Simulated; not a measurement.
# La2Mn4, r2SCAN: a self-consistent calculation at fixed positions

Program: an electronic-structure code (development build), plane waves with its own PAW datasets. The cell is a known structure type with other elements put in, then strained and with its atoms displaced. It was generated, and needn't be a real material.

## Input

Lengths are in Å, energies in eV and positions fractional. Keys for the starting density, mixing and convergence are left out.

```yaml
crystal:
  lattice:
    - [0.058528, 3.970669, 3.996755]
    - [4.067449, 0.046301, 4.008983]
    - [4.092522, 4.007968, 0.021228]
  atoms:
    - { symbol: La, position: [0.971071, 0.012965, 0.014824] }
    - { symbol: La, position: [0.255124, 0.238758, 0.244306] }
    - { symbol: Mn, position: [0.612423, 0.619414, 0.654191] }
    - { symbol: Mn, position: [0.14324, 0.604585, 0.632423] }
    - { symbol: Mn, position: [0.613033, 0.635501, 0.136325] }
    - { symbol: Mn, position: [0.615803, 0.130873, 0.6355] }
kpoints:
  mp_grid: { grid: [4, 4, 4], shift: [0.5, 0.0, 0.5] }
magnetization:
  spin_polarized: false
scf:
  occupations: { method: methfessel_paxton, width: 0.0617 }
  lower_state_search: "off"
hamiltonian:
  pseudopotentials: { kind: paw }
  xc: r2scan
basis:
  ecutwfc: 500
```

## Result

- Free energy: -28138.2003 eV per cell, -4689.7000 eV per atom (its zero depends on the PAW datasets)
- Energy extrapolated to zero smearing: -28138.2003 eV per cell
- Valence electrons: 82
- k-points at the start of the run: 32
- Spin: not polarised

Electrons near each atom are the smooth valence density's integral over a sphere (radii in Å: La 1.40, Mn 1.40). The spheres may overlap, only waves up to 11 Å⁻¹ are summed, and the values aren't ionic charges.

| Atom | Electrons |
|---|---|
| La 1 | 8.25 |
| La 2 | 8.26 |
| Mn 3 | 14.20 |
| Mn 4 | 14.21 |
| Mn 5 | 14.21 |
| Mn 6 | 14.22 |

Long-wave Fourier components of the smooth valence density, as its integral over the cell times exp(-iG·r), in electrons:

| h k l | d, Å | Re | Im |
|---|---|---|---|
| 1 1 1 | 4.670 | -12.2 | -10.4 |
| 0 0 1 | 4.637 | -8.70 | 12.3 |
| 0 1 0 | 4.599 | -11.8 | 9.25 |
| 1 0 0 | 4.580 | -14.4 | 9.41 |
| 0 1 1 | 4.050 | 2.05 | -1.70 |
| 1 1 0 | 3.992 | 1.04 | 0.44 |
| 1 0 1 | 3.966 | 0.51 | 0.42 |
| 1 1 2 | 2.863 | 7.50 | 2.02 |
| 1 2 1 | 2.855 | 7.08 | 1.11 |
| 1 0 -1 | 2.831 | 6.67 | 3.81 |
| 2 1 1 | 2.816 | 7.02 | 2.47 |
| 0 1 -1 | 2.810 | 6.57 | 3.71 |
| 1 -1 0 | 2.804 | 7.02 | 3.84 |
| 1 2 2 | 2.455 | 11.6 | -19.3 |

This state isn't known to be the ground state.
